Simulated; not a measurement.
# LiBa2CoO6, PBE: a self-consistent calculation at fixed positions

Program: an electronic-structure code (development build), plane waves with its own PAW datasets. The cell is disordered. It was generated, and needn't be a real material.

## Input

Lengths are in Å, energies in eV and positions fractional. Keys for the starting density, mixing and convergence are left out.

```yaml
crystal:
  lattice:
    - [5.023797, 0.830865, -1.117132]
    - [0.036778, 5.678225, 0.626776]
    - [0.515775, -0.051115, 4.572063]
  atoms:
    - { symbol: Li, position: [0.397549, 0.452052, 0.974148] }
    - { symbol: Ba, position: [0.501527, 0.875336, 0.260057] }
    - { symbol: Ba, position: [0.939081, 0.355136, 0.265133] }
    - { symbol: Co, position: [0.020403, 0.694603, 0.693785] }
    - { symbol: O, position: [0.14063, 0.248597, 0.802947] }
    - { symbol: O, position: [0.855042, 0.04021, 0.668641] }
    - { symbol: O, position: [0.308578, 0.000918, 0.720584] }
    - { symbol: O, position: [0.422698, 0.388198, 0.525955] }
    - { symbol: O, position: [0.623981, 0.165186, 0.851747] }
    - { symbol: O, position: [0.707996, 0.423664, 0.725264] }
kpoints:
  mp_grid: { grid: [4, 3, 4], shift: [0.5, 0.0, 0.5] }
magnetization:
  spin_polarized: false
scf:
  occupations: { method: fermi_dirac }
  lower_state_search: "off"
hamiltonian:
  pseudopotentials: { kind: paw }
  xc: pbe
basis:
  ecutwfc: 420
```

## Result

- Free energy: -20620.0405 eV per cell, -2062.0040 eV per atom (its zero depends on the PAW datasets)
- Energy extrapolated to zero smearing: -20619.9408 eV per cell
- Valence electrons: 76
- k-points at the start of the run: 24
- Spin: not polarised

Electrons near each atom are the smooth valence density's integral over a sphere (radii in Å: Li 1.40, Ba 1.40, Co 1.39, O 0.95). The spheres may overlap, only waves up to 11 Å⁻¹ are summed, and the values aren't ionic charges.

| Atom | Electrons |
|---|---|
| Li 1 | 3.34 |
| Ba 2 | 7.45 |
| Ba 3 | 7.53 |
| Co 4 | 16.34 |
| O 5 | 5.51 |
| O 6 | 5.50 |
| O 7 | 5.48 |
| O 8 | 5.47 |
| O 9 | 5.52 |
| O 10 | 5.51 |

Long-wave Fourier components of the smooth valence density, as its integral over the cell times exp(-iG·r), in electrons:

| h k l | d, Å | Re | Im |
|---|---|---|---|
| 0 1 0 | 5.618 | -2.38 | -4.61 |
| 1 0 0 | 5.122 | 7.49 | 0.59 |
| 0 0 1 | 4.544 | -8.59 | 27.3 |
| 1 1 0 | 4.112 | -2.46 | 7.80 |
| 0 1 1 | 3.752 | 1.66 | -4.10 |
| 1 0 -1 | 3.627 | -5.49 | -11.5 |
| 1 -1 0 | 3.526 | -8.38 | -9.80 |
| 0 1 -1 | 3.349 | 3.13 | -5.74 |
| 1 0 1 | 3.210 | -2.71 | 11.8 |
| 1 1 -1 | 3.070 | 12.5 | -8.17 |
| 1 1 1 | 3.028 | -15.7 | -1.61 |
| 1 -1 -1 | 3.025 | -19.8 | 4.78 |
| 0 2 0 | 2.809 | -3.84 | 0.97 |
| 1 2 0 | 2.639 | -11.1 | -8.83 |

This state isn't known to be the ground state.
